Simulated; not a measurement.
# Cr6Se2, PBE: a self-consistent calculation at fixed positions

Program: an electronic-structure code (development build), plane waves with its own PAW datasets. The cell is a known structure type with other elements put in, at an estimated volume. It was generated, and needn't be a real material.

## Input

Lengths are in Å, energies in eV and positions fractional. Keys for the starting density, mixing and convergence are left out.

```yaml
crystal:
  lattice:
    - [4.875883, 0.0, 0.0]
    - [0.0, 4.875883, 0.0]
    - [0.0, 0.0, 4.875883]
  atoms:
    - { symbol: Cr, position: [0.25, 0.0, 0.5] }
    - { symbol: Cr, position: [0.5, 0.75, 0.0] }
    - { symbol: Cr, position: [0.75, 0.0, 0.5] }
    - { symbol: Cr, position: [0.5, 0.25, 0.0] }
    - { symbol: Cr, position: [0.0, 0.5, 0.75] }
    - { symbol: Cr, position: [0.0, 0.5, 0.25] }
    - { symbol: Se, position: [0.0, 0.0, 0.0] }
    - { symbol: Se, position: [0.5, 0.5, 0.5] }
kpoints:
  mp_grid: { grid: [4, 4, 4], shift: [0.0, 0.0, 0.0] }
magnetization:
  spin_polarized: false
scf:
  occupations: { method: fermi_dirac }
  lower_state_search: "off"
hamiltonian:
  pseudopotentials: { kind: paw }
  xc: pbe
basis:
  ecutwfc: 420
```

## Result

- Free energy: -31201.1032 eV per cell, -3900.1379 eV per atom (its zero depends on the PAW datasets)
- Energy extrapolated to zero smearing: -31200.9140 eV per cell
- Valence electrons: 116
- k-points at the start of the run: 10
- Spin: not polarised

Electrons near each atom are the smooth valence density's integral over a sphere (radii in Å: Cr 1.40, Se 1.40). The spheres may overlap, only waves up to 11 Å⁻¹ are summed, and the values aren't ionic charges.

| Atom | Electrons |
|---|---|
| Cr 1 | 13.44 |
| Cr 2 | 13.44 |
| Cr 3 | 13.44 |
| Cr 4 | 13.44 |
| Cr 5 | 13.44 |
| Cr 6 | 13.44 |
| Se 7 | 15.19 |
| Se 8 | 15.19 |

Long-wave Fourier components of the smooth valence density, as its integral over the cell times exp(-iG·r), in electrons:

| h k l | d, Å | Re | Im |
|---|---|---|---|
| 0 1 1 | 3.448 | 2.92 | 0.00 |
| 0 1 -1 | 3.448 | 2.92 | 0.00 |
| 1 0 1 | 3.448 | 2.92 | 0.00 |
| 1 0 -1 | 3.448 | 2.92 | 0.00 |
| 1 1 0 | 3.448 | 2.92 | 0.00 |
| 1 -1 0 | 3.448 | 2.92 | 0.00 |
| 0 0 2 | 2.438 | 34.8 | 0.00 |
| 0 2 0 | 2.438 | 34.8 | 0.00 |
| 2 0 0 | 2.438 | 34.8 | 0.00 |
| 0 1 2 | 2.181 | 28.7 | 0.00 |
| 0 1 -2 | 2.181 | 28.7 | 0.00 |
| 0 2 1 | 2.181 | -28.7 | 0.00 |
| 0 2 -1 | 2.181 | -28.7 | 0.00 |
| 1 0 2 | 2.181 | -28.7 | 0.00 |

This state isn't known to be the ground state.
